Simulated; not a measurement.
# YBaFe2O5, PBE with spin-orbit coupling: a self-consistent calculation at fixed positions

Program: an electronic-structure code (development build), plane waves with its own PAW datasets. The cell matches entry 4313212 of the Crystallography Open Database, at 1.045 times its volume per atom.

## Input

Lengths are in Å, energies in eV and positions fractional. Keys for the starting density, mixing and convergence are left out.

```yaml
crystal:
  lattice:
    - [3.991075, 0.0, 0.0]
    - [0.0, 3.970923, 0.0]
    - [0.0, 0.0, 7.676321]
  atoms:
    - { symbol: "Y", position: [0.0, 0.0, 0.5] }
    - { symbol: Ba, position: [0.0, 0.0, 0.0] }
    - { symbol: Fe, position: [0.5, 0.5, 0.26399] }
    - { symbol: Fe, position: [0.5, 0.5, 0.73601] }
    - { symbol: O, position: [0.5, 0.5, 0.0] }
    - { symbol: O, position: [0.5, 0.0, 0.3137] }
    - { symbol: O, position: [0.5, 0.0, 0.6863] }
    - { symbol: O, position: [0.0, 0.5, 0.3127] }
    - { symbol: O, position: [0.0, 0.5, 0.6873] }
kpoints:
  mp_grid: { grid: [5, 5, 3], shift: [0.5, 0.5, 0.0] }
magnetization:
  noncollinear: true
  spin_orbit: true
scf:
  occupations: { method: cold, width: 0.0627 }
hamiltonian:
  pseudopotentials: { kind: paw_fr }
  xc: pbe
basis:
  ecutwfc: 420
```

## Result

- Free energy: -21607.3515 eV per cell, -2400.8168 eV per atom (its zero depends on the PAW datasets)
- Energy extrapolated to zero smearing: -21607.3518 eV per cell
- Valence electrons: 83
- k-points at the start of the run: 18
- Spin: spinor wavefunctions, with every site's spin moment under 0.01 μB

Electrons near each atom are the smooth valence density's integral over a sphere (radii in Å: Y 1.40, Ba 1.40, Fe 1.40, O 0.95). The spheres may overlap, only waves up to 11 Å⁻¹ are summed, and the values aren't ionic charges.

| Atom | Electrons |
|---|---|
| Y 1 | 8.80 |
| Ba 2 | 7.36 |
| Fe 3 | 15.89 |
| Fe 4 | 15.89 |
| O 5 | 5.60 |
| O 6 | 5.64 |
| O 7 | 5.64 |
| O 8 | 5.63 |
| O 9 | 5.63 |

Long-wave Fourier components of the smooth valence density, as the integral over the cell of the density times exp(-iG·r), in electrons:

| h k l | d, Å | Re | Im |
|---|---|---|---|
| 0 0 1 | 7.676 | -7.06 | 0.00 |
| 1 0 0 | 3.991 | -18.9 | 0.00 |
| 0 1 0 | 3.971 | -18.9 | 0.00 |
| 0 0 2 | 3.838 | -22.6 | 0.00 |
| 1 0 1 | 3.541 | -4.47 | 0.00 |
| 1 0 -1 | 3.541 | -4.47 | 0.00 |
| 0 1 1 | 3.527 | -4.58 | 0.00 |
| 0 1 -1 | 3.527 | -4.58 | 0.00 |
| 1 1 0 | 2.815 | 16.8 | 0.00 |
| 1 -1 0 | 2.815 | 16.8 | 0.00 |
| 1 0 2 | 2.767 | 24.7 | 0.00 |
| 1 0 -2 | 2.767 | 24.7 | 0.00 |
| 0 1 2 | 2.760 | 24.8 | 0.00 |
| 0 1 -2 | 2.760 | 24.8 | 0.00 |

A later search on this cell and these settings reached a state 220 meV per atom lower, so the state above isn't the ground state.
